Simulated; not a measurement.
# S8Cu4Cd2P2, PBE: a self-consistent calculation at fixed positions

Program: an electronic-structure code (development build), plane waves with its own PAW datasets. The cell is a known structure type with other elements put in, at an estimated volume. It was generated, and needn't be a real material.

## Input

Lengths are in Å, energies in eV and positions fractional. Keys for the starting density, mixing and convergence are left out.

```yaml
crystal:
  lattice:
    - [7.78437, 0.0, 0.0]
    - [0.0, 6.633716, 0.0]
    - [0.0, 0.0, 6.374642]
  atoms:
    - { symbol: S, position: [0.226, 0.344, 0.359] }
    - { symbol: S, position: [0.274, 0.656, 0.859] }
    - { symbol: S, position: [0.774, 0.344, 0.359] }
    - { symbol: S, position: [0.726, 0.656, 0.859] }
    - { symbol: S, position: [0.0, 0.199, 0.838] }
    - { symbol: S, position: [0.5, 0.801, 0.338] }
    - { symbol: Cu, position: [0.252, 0.324, 0.0] }
    - { symbol: Cu, position: [0.248, 0.676, 0.5] }
    - { symbol: Cu, position: [0.748, 0.324, 0.0] }
    - { symbol: Cu, position: [0.752, 0.676, 0.5] }
    - { symbol: S, position: [0.0, 0.851, 0.394] }
    - { symbol: S, position: [0.5, 0.149, 0.894] }
    - { symbol: Cd, position: [0.0, 0.848, 0.995] }
    - { symbol: Cd, position: [0.5, 0.152, 0.495] }
    - { symbol: P, position: [0.0, 0.179, 0.49] }
    - { symbol: P, position: [0.5, 0.821, 0.99] }
kpoints:
  mp_grid: { grid: [3, 3, 3], shift: [0.0, 0.5, 0.0] }
magnetization:
  spin_polarized: false
scf:
  occupations: { method: fermi_dirac }
  lower_state_search: "off"
hamiltonian:
  pseudopotentials: { kind: paw }
  xc: pbe
basis:
  ecutwfc: 420
```

## Result

- Free energy: -51740.9168 eV per cell, -3233.8073 eV per atom (its zero depends on the PAW datasets)
- Energy extrapolated to zero smearing: -51740.8066 eV per cell
- Valence electrons: 174
- k-points at the start of the run: 8
- Spin: not polarised

Electrons near each atom are the smooth valence density's integral over a sphere (radii in Å: S 1.32, Cu 1.40, Cd 1.40, P 1.39). The spheres may overlap, only waves up to 11 Å⁻¹ are summed, and the values aren't ionic charges.

| Atom | Electrons |
|---|---|
| S 1 | 5.40 |
| S 2 | 5.40 |
| S 3 | 5.40 |
| S 4 | 5.40 |
| S 5 | 5.43 |
| S 6 | 5.43 |
| Cu 7 | 18.59 |
| Cu 8 | 18.59 |
| Cu 9 | 18.59 |
| Cu 10 | 18.59 |
| S 11 | 5.40 |
| S 12 | 5.40 |
| Cd 13 | 18.67 |
| Cd 14 | 18.67 |
| P 15 | 4.68 |
| P 16 | 4.68 |

Long-wave Fourier components of the smooth valence density, as its integral over the cell times exp(-iG·r), in electrons:

| h k l | d, Å | Re | Im |
|---|---|---|---|
| 0 1 0 | 6.634 | -9.75 | 0.00 |
| 1 1 0 | 5.049 | 0.00 | 19.0 |
| 1 -1 0 | 5.049 | 0.00 | -19.0 |
| 1 0 1 | 4.932 | 22.4 | 0.65 |
| 1 0 -1 | 4.932 | 22.4 | -0.65 |
| 0 1 1 | 4.596 | -1.01 | -28.2 |
| 0 1 -1 | 4.596 | 1.01 | -28.2 |
| 1 1 1 | 3.958 | 14.7 | 0.69 |
| 1 1 -1 | 3.958 | 14.7 | -0.69 |
| 1 -1 1 | 3.958 | 14.7 | 0.69 |
| 1 -1 -1 | 3.958 | 14.7 | -0.69 |
| 2 0 0 | 3.892 | -27.5 | 0.00 |
| 2 1 0 | 3.357 | 57.9 | 0.00 |
| 2 -1 0 | 3.357 | 57.9 | 0.00 |

This state isn't known to be the ground state.
